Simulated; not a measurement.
# Li2Mn4O8, PBE +U: a self-consistent calculation at fixed positions

Program: an electronic-structure code (development build), plane waves with its own PAW datasets. The cell is a known structure type with other elements put in, at an estimated volume. It was generated, and needn't be a real material.

## Input

Lengths are in Å, energies in eV and positions fractional. Keys for the starting density, mixing and convergence are left out.

```yaml
crystal:
  lattice:
    - [0.0, 4.14538933, 4.14538933]
    - [4.14538933, 0.0, 4.14538933]
    - [4.14538933, 4.14538933, 0.0]
  atoms:
    - { symbol: Li, position: [0.125, 0.125, 0.125] }
    - { symbol: Li, position: [0.875, 0.875, 0.875] }
    - { symbol: Mn, position: [0.5, 0.5, 0.5] }
    - { symbol: Mn, position: [0.0, 0.5, 0.5] }
    - { symbol: Mn, position: [0.5, 0.5, 0.0] }
    - { symbol: Mn, position: [0.5, 0.0, 0.5] }
    - { symbol: O, position: [0.2644, 0.2644, 0.2644] }
    - { symbol: O, position: [0.2932, 0.7356, 0.7356] }
    - { symbol: O, position: [0.2644, 0.2644, 0.7068] }
    - { symbol: O, position: [0.7356, 0.2932, 0.7356] }
    - { symbol: O, position: [0.7068, 0.2644, 0.2644] }
    - { symbol: O, position: [0.7356, 0.7356, 0.7356] }
    - { symbol: O, position: [0.2644, 0.7068, 0.2644] }
    - { symbol: O, position: [0.7356, 0.7356, 0.2932] }
kpoints:
  mp_grid: { grid: [4, 4, 4], shift: [0.0, 0.0, 0.0] }
magnetization:
  spin_polarized: true
scf:
  occupations: { method: fermi_dirac, width: 0.0505 }
hamiltonian:
  pseudopotentials: { kind: paw }
  xc: pbe
  hubbard:
    projectors: atomic
    sites: [{ species: Mn, l: d, u: 6.91, j: 0.57 }]
total_charge: -1
basis:
  ecutwfc: 420
```

## Result

- Free energy: -20525.3781 eV per cell, -1466.0984 eV per atom (its zero depends on the PAW datasets)
- Energy extrapolated to zero smearing: -20525.3456 eV per cell
- Valence electrons: 115
- k-points at the start of the run: 36 (the crystal's symmetry wasn't imposed)
- Spin: collinear
- Total spin moment of the cell: about 15.0 μB

Electrons near each atom are the smooth valence density's integral over a sphere (radii in Å: Li 1.40, Mn 1.40, O 0.95). The spheres may overlap, only waves up to 11 Å⁻¹ are summed, and the values aren't ionic charges. The spin moments are the program's own, from other spheres that don't overlap.

| Atom | Electrons | Spin moment, μB |
|---|---|---|
| Li 1 | 3.44 | 0.01 |
| Li 2 | 3.44 | 0.01 |
| Mn 3 | 15.42 | 3.46 |
| Mn 4 | 15.42 | 3.46 |
| Mn 5 | 15.42 | 3.46 |
| Mn 6 | 15.42 | 3.46 |
| O 7 | 5.77 | -0.14 |
| O 8 | 5.77 | -0.14 |
| O 9 | 5.77 | -0.14 |
| O 10 | 5.77 | -0.14 |
| O 11 | 5.77 | -0.14 |
| O 12 | 5.77 | -0.14 |
| O 13 | 5.77 | -0.14 |
| O 14 | 5.77 | -0.14 |

Long-wave Fourier components of the smooth valence density, as its integral over the cell times exp(-iG·r), in electrons:

| h k l | d, Å | Re | Im |
|---|---|---|---|
| 0 0 1 | 4.787 | -27.6 | 0.00 |
| 0 1 0 | 4.787 | -27.6 | 0.00 |
| 1 0 0 | 4.787 | -27.6 | 0.00 |
| 1 1 1 | 4.787 | 27.6 | 0.00 |
| 0 1 -1 | 2.931 | 4.94 | 0.00 |
| 1 0 -1 | 2.931 | 4.94 | 0.00 |
| 1 1 2 | 2.931 | -4.94 | 0.00 |
| 1 2 1 | 2.931 | -4.94 | 0.00 |
| 1 -1 0 | 2.931 | 4.94 | 0.00 |
| 2 1 1 | 2.931 | -4.94 | 0.00 |
| 0 1 2 | 2.500 | -19.1 | 0.00 |
| 0 2 1 | 2.500 | -19.1 | 0.00 |
| 1 0 2 | 2.500 | -19.1 | 0.00 |
| 1 2 2 | 2.500 | -19.1 | 0.00 |

This state isn't known to be the ground state.
